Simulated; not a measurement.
# Na2In2, PBE with spin-orbit coupling: a self-consistent calculation at fixed positions

Program: an electronic-structure code (development build), plane waves with its own PAW datasets. The cell is a crystal's, with a point defect. It was generated, and needn't be a real material.

## Input

Lengths are in Å, energies in eV and positions fractional. Keys for the starting density, mixing and convergence are left out.

```yaml
crystal:
  lattice:
    - [0.04445, 3.7244, 3.69722]
    - [3.749761, -0.011343, 3.753014]
    - [3.690432, 3.720864, 0.047986]
  atoms:
    - { symbol: Na, position: [0.979794, 0.010506, 0.007564] }
    - { symbol: In, position: [0.257028, 0.269557, 0.240931] }
    - { symbol: Na, position: [0.519584, 0.507355, 0.489447] }
    - { symbol: In, position: [0.739571, 0.759773, 0.741882] }
kpoints:
  mp_grid: { grid: [4, 4, 4], shift: [0.0, 0.0, 0.0] }
magnetization:
  noncollinear: true
  spin_orbit: true
scf:
  occupations: { method: fermi_dirac, width: 0.0457 }
hamiltonian:
  pseudopotentials: { kind: paw_fr }
  xc: pbe
basis:
  ecutwfc: 420
```

## Result

- Free energy: -14172.6256 eV per cell, -3543.1564 eV per atom (its zero depends on the PAW datasets)
- Energy extrapolated to zero smearing: -14172.6188 eV per cell
- Valence electrons: 44
- k-points at the start of the run: 36
- Spin: spinor wavefunctions, with every site's spin moment under 0.01 μB

Electrons near each atom are the smooth valence density's integral over a sphere (radii in Å: Na 1.40, In 1.40). The spheres may overlap, only waves up to 11 Å⁻¹ are summed, and the values aren't ionic charges.

| Atom | Electrons |
|---|---|
| Na 1 | 8.35 |
| In 2 | 11.38 |
| Na 3 | 8.35 |
| In 4 | 11.38 |

Long-wave Fourier components of the smooth valence density, as its integral over the cell times exp(-iG·r), in electrons:

| h k l | d, Å | Re | Im |
|---|---|---|---|
| 0 1 0 | 4.332 | -0.60 | -0.09 |
| 1 1 1 | 4.314 | 1.63 | 0.83 |
| 1 0 0 | 4.245 | -1.05 | 1.86 |
| 0 0 1 | 4.240 | 0.06 | -0.85 |
| 1 0 1 | 3.728 | -3.41 | -0.99 |
| 1 1 0 | 3.700 | -3.37 | 0.67 |
| 0 1 1 | 3.697 | -3.40 | 0.01 |
| 1 2 1 | 2.653 | 25.7 | -2.85 |
| 1 -1 0 | 2.630 | 25.5 | 2.08 |
| 0 1 -1 | 2.629 | 25.5 | -2.74 |
| 2 1 1 | 2.624 | 25.3 | -0.74 |
| 1 1 2 | 2.620 | 25.6 | -0.09 |
| 1 0 -1 | 2.579 | 25.1 | -0.65 |
| 1 -1 1 | 2.255 | -0.29 | 0.86 |

This state isn't known to be the ground state.
